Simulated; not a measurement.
# Ba4Cu2W2O12, PBE +U: a self-consistent calculation at fixed positions

Program: an electronic-structure code (development build), plane waves with its own PAW datasets. The cell matches entry 1521256 of the Crystallography Open Database, at 1.007 times its volume per atom.

## Input

Lengths are in Å, energies in eV and positions fractional. Keys for the starting density, mixing and convergence are left out.

```yaml
crystal:
  lattice:
    - [0.0, 0.0, 8.65753069]
    - [-5.57787852, 5.57787852, 0.0]
    - [2.78893926, 2.78893926, -4.32876535]
  atoms:
    - { symbol: Ba, position: [0.0, 0.75, 0.5], spin: 0.0 }
    - { symbol: Ba, position: [0.5, 0.25, 0.5], spin: 0.0 }
    - { symbol: Ba, position: [0.0, 0.25, 0.5], spin: 0.0 }
    - { symbol: Ba, position: [0.5, 0.75, 0.5], spin: 0.0 }
    - { symbol: Cu, position: [0.0, 0.0, 0.0], spin: 1.0 }
    - { symbol: Cu, position: [0.5, 0.5, 0.0], spin: 1.0 }
    - { symbol: W, position: [0.0, 0.5, 0.0], spin: 1.0 }
    - { symbol: W, position: [0.5, 0.0, 0.0], spin: 1.0 }
    - { symbol: O, position: [0.255, 0.983, 0.51], spin: 0.0 }
    - { symbol: O, position: [0.755, 0.483, 0.51], spin: 0.0 }
    - { symbol: O, position: [0.017, 0.255, 0.034], spin: 0.0 }
    - { symbol: O, position: [0.517, 0.755, 0.034], spin: 0.0 }
    - { symbol: O, position: [0.245, 0.517, 0.49], spin: 0.0 }
    - { symbol: O, position: [0.745, 0.017, 0.49], spin: 0.0 }
    - { symbol: O, position: [0.483, 0.245, 0.966], spin: 0.0 }
    - { symbol: O, position: [0.983, 0.745, 0.966], spin: 0.0 }
    - { symbol: O, position: [0.28, 0.0, 0.0], spin: 0.0 }
    - { symbol: O, position: [0.78, 0.5, 0.0], spin: 0.0 }
    - { symbol: O, position: [0.22, 0.5, 0.0], spin: 0.0 }
    - { symbol: O, position: [0.72, 0.0, 0.0], spin: 0.0 }
kpoints:
  mp_grid: { grid: [3, 3, 5], shift: [0.0, 0.5, 0.5] }
magnetization:
  spin_polarized: true
scf:
  occupations: { method: fermi_dirac }
hamiltonian:
  pseudopotentials: { kind: paw }
  xc: pbe
  hubbard:
    projectors: all-electron-ortho-atomic
    sites: [{ species: Cu, l: d, u: 4.29, j: 0.87 }]
basis:
  ecutwfc: 420
```

## Result

- Free energy: -64641.2628 eV per cell, -3232.0631 eV per atom (its zero depends on the PAW datasets)
- Energy extrapolated to zero smearing: -64641.2589 eV per cell
- Valence electrons: 178
- k-points at the start of the run: 23
- Spin: collinear
- Total spin moment of the cell: about 2.0 μB

Electrons near each atom are the smooth valence density's integral over a sphere (radii in Å: Ba 1.40, Cu 1.40, W 1.40, O 0.95). The spheres may overlap, only waves up to 11 Å⁻¹ are summed, and the values aren't ionic charges. The spin moments are the program's own, from other spheres that don't overlap.

| Atom | Electrons | Spin moment, μB |
|---|---|---|
| Ba 1 | 7.40 | 0.00 |
| Ba 2 | 7.40 | 0.00 |
| Ba 3 | 7.40 | 0.00 |
| Ba 4 | 7.40 | 0.00 |
| Cu 5 | 18.67 | 0.67 |
| Cu 6 | 18.67 | 0.67 |
| W 7 | 13.50 | 0.01 |
| W 8 | 13.50 | 0.01 |
| O 9 | 5.73 | 0.07 |
| O 10 | 5.73 | 0.07 |
| O 11 | 5.73 | 0.07 |
| O 12 | 5.73 | 0.07 |
| O 13 | 5.73 | 0.07 |
| O 14 | 5.73 | 0.07 |
| O 15 | 5.73 | 0.07 |
| O 16 | 5.73 | 0.07 |
| O 17 | 5.74 | 0.00 |
| O 18 | 5.74 | 0.00 |
| O 19 | 5.74 | 0.00 |
| O 20 | 5.74 | 0.00 |

Long-wave Fourier components of the smooth valence density, as its integral over the cell times exp(-iG·r), in electrons:

| h k l | d, Å | Re | Im |
|---|---|---|---|
| 1 1 -1 | 4.689 | 7.56 | 0.00 |
| 1 -1 -1 | 4.689 | 7.57 | 0.00 |
| 1 1 0 | 4.689 | 7.56 | 0.00 |
| 1 -1 0 | 4.689 | 7.56 | 0.00 |
| 2 0 -1 | 4.329 | 51.9 | 0.00 |
| 0 0 1 | 3.944 | 49.6 | 0.00 |
| 0 2 0 | 3.944 | 49.6 | 0.00 |
| 2 0 -2 | 2.915 | 38.3 | 0.00 |
| 2 0 0 | 2.915 | 38.3 | 0.00 |
| 2 2 -1 | 2.915 | 38.3 | 0.00 |
| 2 -2 -1 | 2.915 | 38.3 | 0.00 |
| 0 2 1 | 2.789 | 36.7 | 0.00 |
| 0 2 -1 | 2.789 | 36.7 | 0.00 |
| 3 1 -2 | 2.563 | 22.6 | 0.00 |

This state isn't known to be the ground state.
